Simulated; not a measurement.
# CsF6Nb, PBE: a self-consistent calculation at fixed positions

Program: an electronic-structure code (development build), plane waves with its own PAW datasets. The cell is disordered. It was generated, and needn't be a real material.

## Input

Lengths are in Å, energies in eV and positions fractional. Keys for the starting density, mixing and convergence are left out.

```yaml
crystal:
  lattice:
    - [6.118478, 0.600745, -0.153954]
    - [0.796392, 4.552587, 0.631698]
    - [-0.614026, 0.783495, 6.212448]
  atoms:
    - { symbol: Cs, position: [0.303884, 0.09501, 0.849394] }
    - { symbol: F, position: [0.664011, 0.672954, 0.629667] }
    - { symbol: F, position: [0.001854, 0.495759, 0.368995] }
    - { symbol: F, position: [0.699286, 0.450893, 0.9343] }
    - { symbol: F, position: [0.410382, 0.899492, 0.393151] }
    - { symbol: F, position: [0.837116, 0.015464, 0.00608] }
    - { symbol: F, position: [0.046821, 0.612123, 0.069937] }
    - { symbol: Nb, position: [0.615848, 0.340566, 0.347055] }
kpoints:
  mp_grid: { grid: [3, 4, 3], shift: [0.0, 0.5, 0.0] }
magnetization:
  spin_polarized: false
scf:
  occupations: { method: fermi_dirac }
  lower_state_search: "off"
hamiltonian:
  pseudopotentials: { kind: paw }
  xc: pbe
basis:
  ecutwfc: 420
```

## Result

- Free energy: -15061.2895 eV per cell, -1882.6612 eV per atom (its zero depends on the PAW datasets)
- Energy extrapolated to zero smearing: -15061.0678 eV per cell
- Valence electrons: 64
- k-points at the start of the run: 18
- Spin: not polarised

Electrons near each atom are the smooth valence density's integral over a sphere (radii in Å: Cs 1.40, F 0.96, Nb 1.40). The spheres may overlap, only waves up to 11 Å⁻¹ are summed, and the values aren't ionic charges.

| Atom | Electrons |
|---|---|
| Cs 1 | 6.68 |
| F 2 | 6.54 |
| F 3 | 6.52 |
| F 4 | 6.49 |
| F 5 | 6.58 |
| F 6 | 6.47 |
| F 7 | 6.48 |
| Nb 8 | 10.51 |

Long-wave Fourier components of the smooth valence density, as its integral over the cell times exp(-iG·r), in electrons:

| h k l | d, Å | Re | Im |
|---|---|---|---|
| 0 0 1 | 6.006 | 2.34 | -7.78 |
| 1 0 0 | 5.834 | -4.32 | 12.8 |
| 1 0 -1 | 4.631 | 12.0 | 4.82 |
| 0 1 0 | 4.324 | -9.21 | 0.40 |
| 1 1 0 | 4.109 | -3.43 | -6.73 |
| 0 1 1 | 4.091 | 0.61 | 3.04 |
| 1 0 1 | 3.847 | 10.3 | -0.83 |
| 1 1 1 | 3.628 | 13.5 | 7.24 |
| 1 1 -1 | 3.196 | -1.56 | 11.9 |
| 1 -1 -1 | 3.127 | 4.82 | -15.8 |
| 0 1 -1 | 3.121 | 5.38 | -6.52 |
| 1 -1 0 | 3.064 | -8.41 | -11.6 |
| 0 0 2 | 3.003 | 9.85 | 13.8 |
| 2 0 0 | 2.917 | 1.44 | -6.05 |

This state isn't known to be the ground state.
